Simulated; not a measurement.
# Cl10In2Br, PBE: a self-consistent calculation at fixed positions

Program: an electronic-structure code (development build), plane waves with its own PAW datasets. The cell is a crystal's, with a point defect. It was generated, and needn't be a real material.

## Input

Lengths are in Å, energies in eV and positions fractional. Keys for the starting density, mixing and convergence are left out.

```yaml
crystal:
  lattice:
    - [3.836397, 6.797014, -0.029688]
    - [-3.617651, 6.670721, 0.018739]
    - [-0.051789, -0.00676, 8.095289]
  atoms:
    - { symbol: Cl, position: [0.342731, 0.326431, 0.558615] }
    - { symbol: Cl, position: [0.670044, 0.672459, 0.040339] }
    - { symbol: Cl, position: [0.330817, 0.339775, 0.951511] }
    - { symbol: Cl, position: [0.676423, 0.660177, 0.46147] }
    - { symbol: In, position: [0.339814, 0.341052, 0.241028] }
    - { symbol: In, position: [0.671347, 0.660688, 0.741359] }
    - { symbol: Cl, position: [0.166384, 0.151036, 0.251628] }
    - { symbol: Cl, position: [0.831118, 0.309965, 0.748931] }
    - { symbol: Cl, position: [0.686462, 0.168565, 0.246567] }
    - { symbol: Cl, position: [0.857259, 0.845403, 0.74751] }
    - { symbol: Cl, position: [0.160348, 0.682828, 0.238667] }
    - { symbol: Cl, position: [0.324923, 0.839701, 0.747378] }
    - { symbol: Br, position: [0.065593, 0.06609, 0.955534] }
kpoints:
  mp_grid: { grid: [3, 3, 3], shift: [0.5, 0.5, 0.5] }
magnetization:
  spin_polarized: true
scf:
  occupations: { method: cold, width: 0.0676 }
hamiltonian:
  pseudopotentials: { kind: paw }
  xc: pbe
total_charge: 1
basis:
  ecutwfc: 420
```

## Result

- Free energy: -24777.4410 eV per cell, -1905.9570 eV per atom (its zero depends on the PAW datasets)
- Energy extrapolated to zero smearing: -24777.4376 eV per cell
- Valence electrons: 102
- k-points at the start of the run: 14
- Spin: collinear
- Total spin moment of the cell: about 2.0 μB

Electrons near each atom are the smooth valence density's integral over a sphere (radii in Å: Cl 1.28, In 1.40, Br 1.40). The spheres may overlap, only waves up to 11 Å⁻¹ are summed, and the values aren't ionic charges. The spin moments are the program's own, from other spheres that don't overlap.

| Atom | Electrons | Spin moment, μB |
|---|---|---|
| Cl 1 | 5.99 | 0.34 |
| Cl 2 | 6.08 | 0.24 |
| Cl 3 | 6.10 | 0.31 |
| Cl 4 | 6.13 | 0.03 |
| In 5 | 11.75 | 0.01 |
| In 6 | 11.78 | 0.00 |
| Cl 7 | 6.05 | 0.03 |
| Cl 8 | 6.17 | -0.02 |
| Cl 9 | 6.12 | 0.20 |
| Cl 10 | 6.03 | 0.33 |
| Cl 11 | 6.19 | 0.18 |
| Cl 12 | 6.14 | -0.05 |
| Br 13 | 5.68 | -0.05 |

Long-wave Fourier components of the smooth valence density, as its integral over the cell times exp(-iG·r), in electrons:

| h k l | d, Å | Re | Im |
|---|---|---|---|
| 0 0 1 | 8.095 | 6.17 | 2.61 |
| 1 1 0 | 6.731 | -9.16 | -2.89 |
| 1 0 0 | 6.612 | -10.2 | -1.58 |
| 0 1 0 | 6.429 | -10.6 | -2.29 |
| 1 1 -1 | 5.179 | -18.1 | -1.94 |
| 1 1 1 | 5.172 | 24.6 | -1.45 |
| 1 0 -1 | 5.152 | 24.5 | -4.75 |
| 1 0 1 | 5.091 | -15.7 | -2.12 |
| 0 1 1 | 5.060 | -15.6 | -1.05 |
| 0 1 -1 | 5.009 | 23.2 | -3.57 |
| 0 0 2 | 4.047 | -27.1 | -1.61 |
| 2 1 0 | 3.902 | 28.6 | -3.29 |
| 1 2 0 | 3.789 | 28.0 | -5.74 |
| 1 -1 0 | 3.725 | 29.9 | -1.77 |

This state isn't known to be the ground state.
